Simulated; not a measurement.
# SrB6, PBE: a self-consistent calculation at fixed positions

Program: an electronic-structure code (development build), plane waves with its own PAW datasets. The cell is strained, with displaced atoms. It was generated, and needn't be a real material.

## Input

Lengths are in Å, energies in eV and positions fractional. Keys for the starting density, mixing and convergence are left out.

```yaml
crystal:
  lattice:
    - [4.069741, -0.021691, 0.03224]
    - [-0.021691, 4.205325, -0.041743]
    - [0.03224, -0.041743, 4.195753]
  atoms:
    - { symbol: Sr, position: [0.029793, 0.973527, 0.999898] }
    - { symbol: B, position: [0.469298, 0.530926, 0.194715] }
    - { symbol: B, position: [0.454397, 0.458866, 0.802591] }
    - { symbol: B, position: [0.209459, 0.554655, 0.506133] }
    - { symbol: B, position: [0.803505, 0.485597, 0.497487] }
    - { symbol: B, position: [0.504639, 0.201204, 0.472797] }
    - { symbol: B, position: [0.526231, 0.891211, 0.529944] }
kpoints:
  mp_grid: { grid: [5, 4, 4], shift: [0.5, 0.0, 0.5] }
magnetization:
  spin_polarized: false
scf:
  occupations: { method: gaussian, width: 0.0112 }
  lower_state_search: "off"
hamiltonian:
  pseudopotentials: { kind: paw }
  xc: pbe
basis:
  ecutwfc: 420
```

## Result

- Free energy: -4478.6826 eV per cell, -639.8118 eV per atom (its zero depends on the PAW datasets)
- Energy extrapolated to zero smearing: -4478.6825 eV per cell
- Valence electrons: 28
- k-points at the start of the run: 40
- Spin: not polarised

Electrons near each atom are the smooth valence density's integral over a sphere (radii in Å: Sr 1.40, B 1.15). The spheres may overlap, only waves up to 11 Å⁻¹ are summed, and the values aren't ionic charges.

| Atom | Electrons |
|---|---|
| Sr 1 | 8.14 |
| B 2 | 3.36 |
| B 3 | 3.38 |
| B 4 | 3.57 |
| B 5 | 3.26 |
| B 6 | 3.90 |
| B 7 | 3.40 |

Long-wave Fourier components of the smooth valence density, as its integral over the cell times exp(-iG·r), in electrons:

| h k l | d, Å | Re | Im |
|---|---|---|---|
| 0 1 0 | 4.205 | 0.52 | 0.79 |
| 0 0 1 | 4.195 | -0.39 | 0.07 |
| 1 0 0 | 4.069 | -0.52 | -1.82 |
| 0 1 -1 | 2.999 | 4.62 | 0.82 |
| 1 0 1 | 2.944 | 5.62 | -1.26 |
| 0 1 1 | 2.941 | 4.83 | 0.99 |
| 1 -1 0 | 2.939 | 4.07 | -1.41 |
| 1 1 0 | 2.909 | 5.09 | 1.45 |
| 1 0 -1 | 2.898 | 5.17 | -1.30 |
| 1 -1 1 | 2.436 | 5.94 | -0.73 |
| 1 1 -1 | 2.393 | 5.51 | -0.29 |
| 1 1 1 | 2.388 | 4.96 | -0.70 |
| 1 -1 -1 | 2.379 | 5.68 | -0.72 |
| 0 2 0 | 2.102 | 4.50 | 0.74 |

This state isn't known to be the ground state.
